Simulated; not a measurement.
# Ni4CeCd, PBE: a self-consistent calculation at fixed positions

Program: an electronic-structure code (development build), plane waves with its own PAW datasets. The cell is strained, with displaced atoms. It was generated, and needn't be a real material.

## Input

Lengths are in Å, energies in eV and positions fractional. Keys for the starting density, mixing and convergence are left out.

```yaml
crystal:
  lattice:
    - [-0.013488, 3.442823, 3.416386]
    - [3.411032, -0.00541, 3.408309]
    - [3.41718, 3.440893, -0.011558]
  atoms:
    - { symbol: Ni, position: [0.594673, 0.629719, 0.623684] }
    - { symbol: Ni, position: [0.126148, 0.645057, 0.634821] }
    - { symbol: Ni, position: [0.626311, 0.591677, 0.120509] }
    - { symbol: Ni, position: [0.655117, 0.095053, 0.634399] }
    - { symbol: Ce, position: [0.263306, 0.235229, 0.257779] }
    - { symbol: Cd, position: [0.015691, 0.007009, 0.981386] }
kpoints:
  mp_grid: { grid: [5, 5, 5], shift: [0.5, 0.0, 0.5] }
magnetization:
  spin_polarized: false
scf:
  occupations: { method: fermi_dirac }
  lower_state_search: "off"
hamiltonian:
  pseudopotentials: { kind: paw }
  xc: pbe
basis:
  ecutwfc: 420
```

## Result

- Free energy: -38190.2091 eV per cell, -6365.0349 eV per atom (its zero depends on the PAW datasets)
- Energy extrapolated to zero smearing: -38190.1446 eV per cell
- Valence electrons: 104
- k-points at the start of the run: 63
- Spin: not polarised

Electrons near each atom are the smooth valence density's integral over a sphere (radii in Å: Ni 1.38, Ce 1.40, Cd 1.40). The spheres may overlap, only waves up to 11 Å⁻¹ are summed, and the values aren't ionic charges.

| Atom | Electrons |
|---|---|
| Ni 1 | 18.10 |
| Ni 2 | 18.15 |
| Ni 3 | 18.03 |
| Ni 4 | 18.07 |
| Ce 5 | 9.67 |
| Cd 6 | 19.07 |

Long-wave Fourier components of the smooth valence density, as its integral over the cell times exp(-iG·r), in electrons:

| h k l | d, Å | Re | Im |
|---|---|---|---|
| 1 0 0 | 3.967 | -6.11 | 12.8 |
| 0 0 1 | 3.964 | -4.74 | 18.1 |
| 0 1 0 | 3.955 | -3.64 | 15.4 |
| 1 1 1 | 3.946 | -7.33 | -12.7 |
| 1 0 1 | 3.445 | 9.03 | 1.72 |
| 0 1 1 | 3.421 | 0.64 | 0.55 |
| 1 1 0 | 3.418 | 16.0 | -1.77 |
| 1 -1 0 | 2.430 | 14.5 | 1.93 |
| 0 1 -1 | 2.428 | 14.5 | -7.80 |
| 2 1 1 | 2.425 | 14.4 | -3.91 |
| 1 0 -1 | 2.425 | 13.6 | -2.12 |
| 1 1 2 | 2.425 | 14.2 | -8.94 |
| 1 2 1 | 2.411 | 12.5 | -2.53 |
| 2 0 1 | 2.076 | 24.9 | 13.8 |

This state isn't known to be the ground state.
